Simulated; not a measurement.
# C2Br4, PBEsol: a self-consistent calculation at fixed positions

Program: an electronic-structure code (development build), plane waves with its own PAW datasets. The cell is a known structure type with other elements put in, then strained and with its atoms displaced. It was generated, and needn't be a real material.

## Input

Lengths are in Å, energies in eV and positions fractional. Keys for the starting density, mixing and convergence are left out.

```yaml
crystal:
  lattice:
    - [-0.02551, 5.315189, -0.027519]
    - [5.261164, -0.02551, 0.031464]
    - [2.591612, 2.667767, -4.341394]
  atoms:
    - { symbol: C, position: [0.003694, 0.992238, 0.997568] }
    - { symbol: C, position: [0.756365, 0.248296, 0.494963] }
    - { symbol: Br, position: [0.376204, 0.328178, 0.754202] }
    - { symbol: Br, position: [0.651746, 0.116127, 0.258426] }
    - { symbol: Br, position: [0.873156, 0.92223, 0.759621] }
    - { symbol: Br, position: [0.084514, 0.635504, 0.247849] }
kpoints:
  mp_grid: { grid: [4, 4, 4], shift: [0.0, 0.0, 0.5] }
magnetization:
  spin_polarized: false
scf:
  occupations: { method: fermi_dirac }
  lower_state_search: "off"
hamiltonian:
  pseudopotentials: { kind: paw }
  xc: pbesol
basis:
  ecutwfc: 420
```

## Result

- Free energy: -11429.3267 eV per cell, -1904.8878 eV per atom (its zero depends on the PAW datasets)
- Energy extrapolated to zero smearing: -11429.3039 eV per cell
- Valence electrons: 36
- k-points at the start of the run: 32
- Spin: not polarised

Electrons near each atom are the smooth valence density's integral over a sphere (radii in Å: C 1.06, Br 1.40). The spheres may overlap, only waves up to 11 Å⁻¹ are summed, and the values aren't ionic charges.

| Atom | Electrons |
|---|---|
| C 1 | 3.73 |
| C 2 | 3.64 |
| Br 3 | 6.26 |
| Br 4 | 6.23 |
| Br 5 | 6.35 |
| Br 6 | 6.30 |

Long-wave Fourier components of the smooth valence density, as its integral over the cell times exp(-iG·r), in electrons:

| h k l | d, Å | Re | Im |
|---|---|---|---|
| 1 0 1 | 4.554 | 4.67 | -4.53 |
| 0 1 0 | 4.524 | 5.34 | -4.39 |
| 1 0 0 | 4.513 | 4.34 | 4.41 |
| 0 1 1 | 4.476 | 5.11 | 4.88 |
| 0 0 1 | 4.343 | 0.21 | -0.07 |
| 1 -1 0 | 3.757 | -0.09 | -0.39 |
| 1 1 1 | 3.721 | 0.24 | 0.56 |
| 1 -1 1 | 2.864 | 4.21 | 9.57 |
| 1 1 0 | 2.827 | 3.92 | 9.66 |
| 1 1 2 | 2.824 | 3.67 | -9.39 |
| 1 -1 -1 | 2.819 | 4.61 | -9.79 |
| 2 0 1 | 2.657 | -4.39 | -0.25 |
| 0 2 1 | 2.630 | -3.89 | 0.58 |
| 1 0 2 | 2.554 | 0.84 | 1.03 |

This state isn't known to be the ground state.
